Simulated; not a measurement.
# AuAgCs2Cl6, a composed functional: a self-consistent calculation at fixed positions

Program: an electronic-structure code (development build), plane waves with its own PAW datasets. The cell matches entry 1010202 of the Crystallography Open Database, at 1.020 times its volume per atom.

## Input

Lengths are in Å, energies in eV and positions fractional. Keys for the starting density, mixing and convergence are left out.

```yaml
crystal:
  lattice:
    - [0.0, 7.430028, 0.0]
    - [7.430028, 0.0, 0.0]
    - [3.715014, 3.715014, -5.542318]
  atoms:
    - { symbol: Au, position: [0.0, 0.0, 0.0] }
    - { symbol: Ag, position: [0.5, 0.5, 0.0] }
    - { symbol: Cs, position: [0.75, 0.25, 0.5] }
    - { symbol: Cs, position: [0.25, 0.75, 0.5] }
    - { symbol: Cl, position: [0.285, 0.285, 0.43] }
    - { symbol: Cl, position: [0.715, 0.715, 0.57] }
    - { symbol: Cl, position: [0.22, 0.22, 0.0] }
    - { symbol: Cl, position: [0.22, 0.78, 0.0] }
    - { symbol: Cl, position: [0.78, 0.78, 0.0] }
    - { symbol: Cl, position: [0.78, 0.22, 0.0] }
kpoints:
  mp_grid: { grid: [3, 3, 3], shift: [0.0, 0.0, 0.0] }
magnetization:
  spin_polarized: false
scf:
  occupations: { method: fermi_dirac }
  lower_state_search: "off"
hamiltonian:
  pseudopotentials: { kind: paw }
  xc: { exchange: b88, correlation: lyp }
basis:
  ecutwfc: 420
```

## Result

- Free energy: -38679.2931 eV per cell, -3867.9293 eV per atom (its zero depends on the PAW datasets)
- Energy extrapolated to zero smearing: -38679.2916 eV per cell
- Valence electrons: 98
- k-points at the start of the run: 6
- Spin: not polarised

Electrons near each atom are the smooth valence density's integral over a sphere (radii in Å: Au 1.40, Ag 1.40, Cs 1.40, Cl 1.28). The spheres may overlap, only waves up to 11 Å⁻¹ are summed, and the values aren't ionic charges.

| Atom | Electrons |
|---|---|
| Au 1 | 17.98 |
| Ag 2 | 17.99 |
| Cs 3 | 6.67 |
| Cs 4 | 6.67 |
| Cl 5 | 6.22 |
| Cl 6 | 6.22 |
| Cl 7 | 6.24 |
| Cl 8 | 6.24 |
| Cl 9 | 6.24 |
| Cl 10 | 6.24 |

Long-wave Fourier components of the smooth valence density, as its integral over the cell times exp(-iG·r), in electrons:

| h k l | d, Å | Re | Im |
|---|---|---|---|
| 0 1 0 | 6.172 | 1.48 | 0.00 |
| 0 1 1 | 6.172 | 1.48 | 0.00 |
| 1 0 0 | 6.172 | 1.48 | 0.00 |
| 1 0 1 | 6.172 | 1.48 | 0.00 |
| 0 0 1 | 5.542 | 32.7 | 0.00 |
| 1 1 1 | 5.254 | 32.3 | 0.00 |
| 1 -1 0 | 5.254 | 32.3 | 0.00 |
| 1 1 0 | 3.813 | 29.2 | 0.00 |
| 1 1 2 | 3.813 | 29.2 | 0.00 |
| 1 -1 1 | 3.813 | 29.2 | 0.00 |
| 1 -1 -1 | 3.813 | 29.2 | 0.00 |
| 0 2 1 | 3.715 | 28.7 | 0.00 |
| 2 0 1 | 3.715 | 28.7 | 0.00 |
| 0 1 2 | 3.308 | 7.00 | 0.00 |

This state isn't known to be the ground state.
